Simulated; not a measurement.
# Lu4S8Mg2, a composed functional: a self-consistent calculation at fixed positions

Program: an electronic-structure code (development build), plane waves with its own PAW datasets. The cell is strained, with displaced atoms. It was generated, and needn't be a real material.

## Input

Lengths are in Å, energies in eV and positions fractional. Keys for the starting density, mixing and convergence are left out.

```yaml
crystal:
  lattice:
    - [-0.092453, 5.434833, 5.550724]
    - [5.408582, -0.19311, 5.651381]
    - [5.335712, 5.462619, -0.12024]
  atoms:
    - { symbol: Lu, position: [0.62064, 0.629673, 0.624107] }
    - { symbol: Lu, position: [0.134754, 0.634981, 0.615701] }
    - { symbol: Lu, position: [0.628523, 0.624363, 0.126493] }
    - { symbol: Lu, position: [0.626149, 0.115582, 0.636264] }
    - { symbol: S, position: [0.378358, 0.364915, 0.381519] }
    - { symbol: S, position: [0.377201, 0.878004, 0.871092] }
    - { symbol: S, position: [0.367152, 0.376493, 0.892156] }
    - { symbol: S, position: [0.887214, 0.368319, 0.877167] }
    - { symbol: S, position: [0.865197, 0.386211, 0.362657] }
    - { symbol: S, position: [0.887183, 0.876988, 0.881821] }
    - { symbol: S, position: [0.368905, 0.872713, 0.377433] }
    - { symbol: S, position: [0.862141, 0.881699, 0.361386] }
    - { symbol: Mg, position: [0.007791, 0.005626, 0.006833] }
    - { symbol: Mg, position: [0.251103, 0.257699, 0.252818] }
kpoints:
  mp_grid: { grid: [3, 3, 3], shift: [0.0, 0.0, 0.5] }
magnetization:
  spin_polarized: false
scf:
  occupations: { method: fermi_dirac }
  lower_state_search: "off"
hamiltonian:
  pseudopotentials: { kind: paw }
  xc: { exchange: { rpw86: 0.56, slater: 0.44 }, correlation: vwn5 }
basis:
  ecutwfc: 420
```

## Result

- Free energy: -69976.3049 eV per cell, -4998.3075 eV per atom (its zero depends on the PAW datasets)
- Energy extrapolated to zero smearing: -69976.3048 eV per cell
- Valence electrons: 168
- k-points at the start of the run: 14
- Spin: not polarised

Electrons near each atom are the smooth valence density's integral over a sphere (radii in Å: Lu 1.40, S 1.32, Mg 1.40). The spheres may overlap, only waves up to 11 Å⁻¹ are summed, and the values aren't ionic charges.

| Atom | Electrons |
|---|---|
| Lu 1 | 22.75 |
| Lu 2 | 22.74 |
| Lu 3 | 22.77 |
| Lu 4 | 22.73 |
| S 5 | 5.45 |
| S 6 | 5.45 |
| S 7 | 5.41 |
| S 8 | 5.39 |
| S 9 | 5.44 |
| S 10 | 5.42 |
| S 11 | 5.44 |
| S 12 | 5.42 |
| Mg 13 | 9.30 |
| Mg 14 | 9.20 |

Long-wave Fourier components of the smooth valence density, as its integral over the cell times exp(-iG·r), in electrons:

| h k l | d, Å | Re | Im |
|---|---|---|---|
| 0 1 0 | 6.535 | -20.7 | 24.6 |
| 0 0 1 | 6.418 | -22.0 | 21.4 |
| 1 0 0 | 6.385 | -23.6 | 21.2 |
| 1 1 1 | 6.240 | -23.2 | -21.4 |
| 1 1 0 | 5.658 | 0.85 | -0.43 |
| 1 0 1 | 5.540 | 2.23 | -0.42 |
| 0 1 1 | 5.417 | -0.36 | -0.06 |
| 0 1 -1 | 4.039 | 15.6 | -6.58 |
| 1 -1 0 | 3.933 | 15.5 | 2.06 |
| 1 0 -1 | 3.921 | 15.6 | 3.81 |
| 1 2 1 | 3.904 | 15.2 | -5.46 |
| 2 1 1 | 3.882 | 15.4 | -0.63 |
| 1 1 2 | 3.816 | 15.3 | -2.19 |
| 1 2 0 | 3.434 | 31.9 | 36.8 |

This state isn't known to be the ground state.
